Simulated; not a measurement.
# Ni2Se4, LDA: a self-consistent calculation at fixed positions

Program: an electronic-structure code (development build), plane waves with its own PAW datasets. The cell is a known structure type with other elements put in, at an estimated volume. It was generated, and needn't be a real material.

## Input

Lengths are in Å, energies in eV and positions fractional. Keys for the starting density, mixing and convergence are left out.

```yaml
crystal:
  lattice:
    - [5.868242, 0.0, 0.0]
    - [0.0, 5.868242, 0.0]
    - [0.0, 0.0, 3.890963]
  atoms:
    - { symbol: Ni, position: [0.0, 0.0, 0.0] }
    - { symbol: Ni, position: [0.5, 0.5, 0.5] }
    - { symbol: Se, position: [0.302, 0.302, 0.0] }
    - { symbol: Se, position: [0.198, 0.802, 0.5] }
    - { symbol: Se, position: [0.698, 0.698, 0.0] }
    - { symbol: Se, position: [0.802, 0.198, 0.5] }
kpoints:
  mp_grid: { grid: [3, 3, 5], shift: [0.0, 0.0, 0.0] }
magnetization:
  spin_polarized: false
scf:
  occupations: { method: methfessel_paxton, width: 0.032 }
  lower_state_search: "off"
hamiltonian:
  pseudopotentials: { kind: paw }
  xc: lda
basis:
  ecutwfc: 420
```

## Result

- Free energy: -33078.8095 eV per cell, -5513.1349 eV per atom (its zero depends on the PAW datasets)
- Energy extrapolated to zero smearing: -33078.8091 eV per cell
- Valence electrons: 100
- k-points at the start of the run: 9
- Spin: not polarised

Electrons near each atom are the smooth valence density's integral over a sphere (radii in Å: Ni 1.38, Se 1.40). The spheres may overlap, only waves up to 11 Å⁻¹ are summed, and the values aren't ionic charges.

| Atom | Electrons |
|---|---|
| Ni 1 | 17.52 |
| Ni 2 | 17.52 |
| Se 3 | 14.74 |
| Se 4 | 14.74 |
| Se 5 | 14.74 |
| Se 6 | 14.74 |

Long-wave Fourier components of the smooth valence density, as its integral over the cell times exp(-iG·r), in electrons:

| h k l | d, Å | Re | Im |
|---|---|---|---|
| 1 1 0 | 4.149 | 35.7 | 0.00 |
| 1 -1 0 | 4.149 | 35.7 | 0.00 |
| 0 1 1 | 3.243 | 13.5 | 0.00 |
| 0 1 -1 | 3.243 | 13.5 | 0.00 |
| 1 0 1 | 3.243 | 13.5 | 0.00 |
| 1 0 -1 | 3.243 | 13.5 | 0.00 |
| 0 2 0 | 2.934 | -6.91 | 0.00 |
| 2 0 0 | 2.934 | -6.91 | 0.00 |
| 1 1 1 | 2.838 | -37.3 | 0.00 |
| 1 1 -1 | 2.838 | -37.3 | 0.00 |
| 1 -1 1 | 2.838 | 37.3 | 0.00 |
| 1 -1 -1 | 2.838 | 37.3 | 0.00 |
| 1 2 0 | 2.624 | 22.7 | 0.00 |
| 1 -2 0 | 2.624 | -22.7 | 0.00 |

This state isn't known to be the ground state.
